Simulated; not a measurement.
# CsClO4, r2SCANh: a self-consistent calculation at fixed positions

Program: an electronic-structure code (development build), plane waves with its own PAW datasets. The cell matches entry 1010572 of the Crystallography Open Database, at 0.993 times its volume per atom.

## Input

Lengths are in Å, energies in eV and positions fractional. Keys for the starting density, mixing and convergence are left out.

```yaml
crystal:
  lattice:
    - [0.0, 3.9707, 3.9707]
    - [3.9707, 0.0, 3.9707]
    - [3.9707, 3.9707, 0.0]
  atoms:
    - { symbol: Cs, position: [0.5, 0.5, 0.5] }
    - { symbol: Cl, position: [0.0, 0.0, 0.0] }
    - { symbol: O, position: [0.127, 0.127, 0.127] }
    - { symbol: O, position: [0.619, 0.127, 0.127] }
    - { symbol: O, position: [0.127, 0.127, 0.619] }
    - { symbol: O, position: [0.127, 0.619, 0.127] }
kpoints:
  mp_grid: { grid: [2, 2, 2], shift: [0, 0, 0] }
magnetization:
  spin_polarized: false
scf:
  occupations: { method: fermi_dirac }
hamiltonian:
  pseudopotentials: { kind: paw }
  xc: r2scanh
basis:
  ecutwfc: 500
```

## Result

The hybrid ran on the mesh above. Its free energy and density were then corrected to a 4×4×4 mesh, by adding the change that an r2SCAN run showed between the two meshes.

- Free energy: -9032.0402 eV per cell, -1505.3400 eV per atom (its zero depends on the PAW datasets)
- Valence electrons: 40
- k-points at the start of the run: 3
- Spin: not polarised

Electrons near each atom are the smooth valence density's integral over a sphere (radii in Å: Cs 1.40, Cl 1.28, O 0.95). The spheres may overlap, only waves up to 11 Å⁻¹ are summed, and the values aren't ionic charges.

| Atom | Electrons |
|---|---|
| Cs 1 | 6.68 |
| Cl 2 | 6.97 |
| O 3 | 5.47 |
| O 4 | 5.47 |
| O 5 | 5.47 |
| O 6 | 5.47 |

Long-wave Fourier components of the smooth valence density, as its integral over the cell times exp(-iG·r), in electrons:

| h k l | d, Å | Re | Im |
|---|---|---|---|
| 0 0 1 | 4.585 | 6.48 | -7.75 |
| 0 1 0 | 4.585 | 6.48 | -7.75 |
| 1 0 0 | 4.585 | 6.48 | -7.75 |
| 1 1 1 | 4.585 | 6.48 | 7.75 |
| 0 1 1 | 3.971 | 8.41 | 0.00 |
| 1 0 1 | 3.971 | 8.41 | 0.00 |
| 1 1 0 | 3.971 | 8.41 | 0.00 |
| 0 1 -1 | 2.808 | 5.05 | 0.00 |
| 1 0 -1 | 2.808 | 5.05 | 0.00 |
| 1 1 2 | 2.808 | 5.05 | 0.00 |
| 1 2 1 | 2.808 | 5.05 | 0.00 |
| 1 -1 0 | 2.808 | 5.05 | 0.00 |
| 2 1 1 | 2.808 | 5.05 | 0.00 |
| 0 1 2 | 2.394 | -4.80 | -5.22 |

This state isn't known to be the ground state.
